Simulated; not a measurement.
# Ga8Na2, r2SCAN: a self-consistent calculation at fixed positions

Program: an electronic-structure code (development build), plane waves with its own PAW datasets. The cell is strained, with displaced atoms. It was generated, and needn't be a real material.

## Input

Lengths are in Å, energies in eV and positions fractional. Keys for the starting density, mixing and convergence are left out.

```yaml
crystal:
  lattice:
    - [-2.153537, 2.102176, 5.651311]
    - [4.254265, -0.026344, -0.009932]
    - [-0.052687, 8.214492, 0.05311]
  atoms:
    - { symbol: Ga, position: [0.459242, 0.256737, 0.652709] }
    - { symbol: Ga, position: [0.536001, 0.296075, 0.107324] }
    - { symbol: Ga, position: [0.496396, 0.745153, 0.887151] }
    - { symbol: Ga, position: [0.503443, 0.758565, 0.387899] }
    - { symbol: Na, position: [0.020528, 0.008231, 0.025662] }
    - { symbol: Na, position: [0.995363, 0.990302, 0.528788] }
    - { symbol: Ga, position: [0.760602, 0.345231, 0.29782] }
    - { symbol: Ga, position: [0.775188, 0.402112, 0.798265] }
    - { symbol: Ga, position: [0.215517, 0.622683, 0.16858] }
    - { symbol: Ga, position: [0.267825, 0.627196, 0.692686] }
kpoints:
  mp_grid: { grid: [3, 5, 3], shift: [0.5, 0.5, 0.5] }
magnetization:
  spin_polarized: false
scf:
  occupations: { method: fermi_dirac }
  lower_state_search: "off"
hamiltonian:
  pseudopotentials: { kind: paw }
  xc: r2scan
basis:
  ecutwfc: 500
```

## Result

- Free energy: -33299.6961 eV per cell, -3329.9696 eV per atom (its zero depends on the PAW datasets)
- Energy extrapolated to zero smearing: -33299.6504 eV per cell
- Valence electrons: 122
- k-points at the start of the run: 23
- Spin: not polarised

Electrons near each atom are the smooth valence density's integral over a sphere (radii in Å: Ga 1.40, Na 1.40). The spheres may overlap, only waves up to 11 Å⁻¹ are summed, and the values aren't ionic charges.

| Atom | Electrons |
|---|---|
| Ga 1 | 12.21 |
| Ga 2 | 12.09 |
| Ga 3 | 12.24 |
| Ga 4 | 12.06 |
| Na 5 | 8.25 |
| Na 6 | 8.21 |
| Ga 7 | 12.15 |
| Ga 8 | 12.12 |
| Ga 9 | 12.09 |
| Ga 10 | 12.37 |

Long-wave Fourier components of the smooth valence density, as its integral over the cell times exp(-iG·r), in electrons:

| h k l | d, Å | Re | Im |
|---|---|---|---|
| 0 0 1 | 7.685 | 4.21 | 3.32 |
| 1 0 0 | 5.633 | -25.7 | -0.96 |
| 1 0 1 | 5.578 | 4.76 | -3.75 |
| 1 -1 0 | 3.986 | -13.5 | 0.73 |
| 0 1 0 | 3.974 | -17.6 | 0.61 |
| 1 0 -1 | 3.930 | -4.97 | 4.38 |
| 1 0 2 | 3.874 | -18.0 | -9.08 |
| 0 0 2 | 3.843 | -14.3 | -8.14 |
| 1 -1 1 | 3.750 | -1.22 | 2.00 |
| 0 1 1 | 3.708 | -5.49 | -2.68 |
| 0 1 -1 | 3.375 | -3.30 | 0.71 |
| 1 -1 -1 | 3.358 | -3.20 | -8.33 |
| 2 0 1 | 3.010 | -13.0 | -8.35 |
| 1 -1 2 | 2.973 | 11.5 | -1.11 |

This state isn't known to be the ground state.
